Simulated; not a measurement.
# LuF6Rb2Y, a composed functional: a self-consistent calculation at fixed positions

Program: an electronic-structure code (development build), plane waves with its own PAW datasets. The cell is a known structure type with other elements put in, then strained and with its atoms displaced. It was generated, and needn't be a real material.

## Input

Lengths are in Å, energies in eV and positions fractional. Keys for the starting density, mixing and convergence are left out.

```yaml
crystal:
  lattice:
    - [0.035344, 4.434958, 4.572613]
    - [4.517992, 0.036773, 4.571184]
    - [4.56155, 4.477087, -0.006784]
  atoms:
    - { symbol: Lu, position: [0.005203, 0.001491, 0.99162] }
    - { symbol: F, position: [0.769687, 0.207781, 0.2257] }
    - { symbol: F, position: [0.227691, 0.778299, 0.219515] }
    - { symbol: F, position: [0.215027, 0.783794, 0.788383] }
    - { symbol: F, position: [0.789877, 0.203858, 0.793725] }
    - { symbol: F, position: [0.227433, 0.219359, 0.784796] }
    - { symbol: F, position: [0.775544, 0.781458, 0.248999] }
    - { symbol: Rb, position: [0.245274, 0.269962, 0.231731] }
    - { symbol: Rb, position: [0.75346, 0.745712, 0.743893] }
    - { symbol: "Y", position: [0.500708, 0.498608, 0.505843] }
kpoints:
  mp_grid: { grid: [4, 4, 4], shift: [0.0, 0.5, 0.0] }
magnetization:
  spin_polarized: false
scf:
  occupations: { method: methfessel_paxton, width: 0.0254 }
  lower_state_search: "off"
hamiltonian:
  pseudopotentials: { kind: paw }
  xc: { exchange: slater, correlation: pbe }
basis:
  ecutwfc: 420
```

## Result

- Free energy: -29086.6538 eV per cell, -2908.6654 eV per atom (its zero depends on the PAW datasets)
- Energy extrapolated to zero smearing: -29086.6535 eV per cell
- Valence electrons: 96
- k-points at the start of the run: 32
- Spin: not polarised

Electrons near each atom are the smooth valence density's integral over a sphere (radii in Å: Lu 1.40, F 0.96, Rb 1.40, Y 1.40). The spheres may overlap, only waves up to 11 Å⁻¹ are summed, and the values aren't ionic charges.

| Atom | Electrons |
|---|---|
| Lu 1 | 24.33 |
| F 2 | 6.70 |
| F 3 | 6.70 |
| F 4 | 6.74 |
| F 5 | 6.78 |
| F 6 | 6.69 |
| F 7 | 6.67 |
| Rb 8 | 7.44 |
| Rb 9 | 7.44 |
| Y 10 | 8.73 |

Long-wave Fourier components of the smooth valence density, as its integral over the cell times exp(-iG·r), in electrons:

| h k l | d, Å | Re | Im |
|---|---|---|---|
| 0 0 1 | 5.244 | 20.9 | 1.01 |
| 1 1 1 | 5.234 | 22.5 | 0.11 |
| 1 0 0 | 5.178 | 20.5 | -0.69 |
| 0 1 0 | 5.176 | 21.0 | 0.04 |
| 1 1 0 | 4.575 | 29.3 | 0.82 |
| 0 1 1 | 4.522 | 29.6 | -0.65 |
| 1 0 1 | 4.437 | 29.6 | -1.18 |
| 1 0 -1 | 3.219 | 22.3 | -4.19 |
| 1 2 1 | 3.213 | 23.7 | 0.58 |
| 1 1 2 | 3.195 | 22.9 | 0.18 |
| 0 1 -1 | 3.187 | 22.7 | -3.26 |
| 2 1 1 | 3.183 | 22.7 | 2.92 |
| 1 -1 0 | 3.139 | 22.7 | 0.81 |
| 1 1 -1 | 2.755 | 10.5 | -1.83 |

This state isn't known to be the ground state.
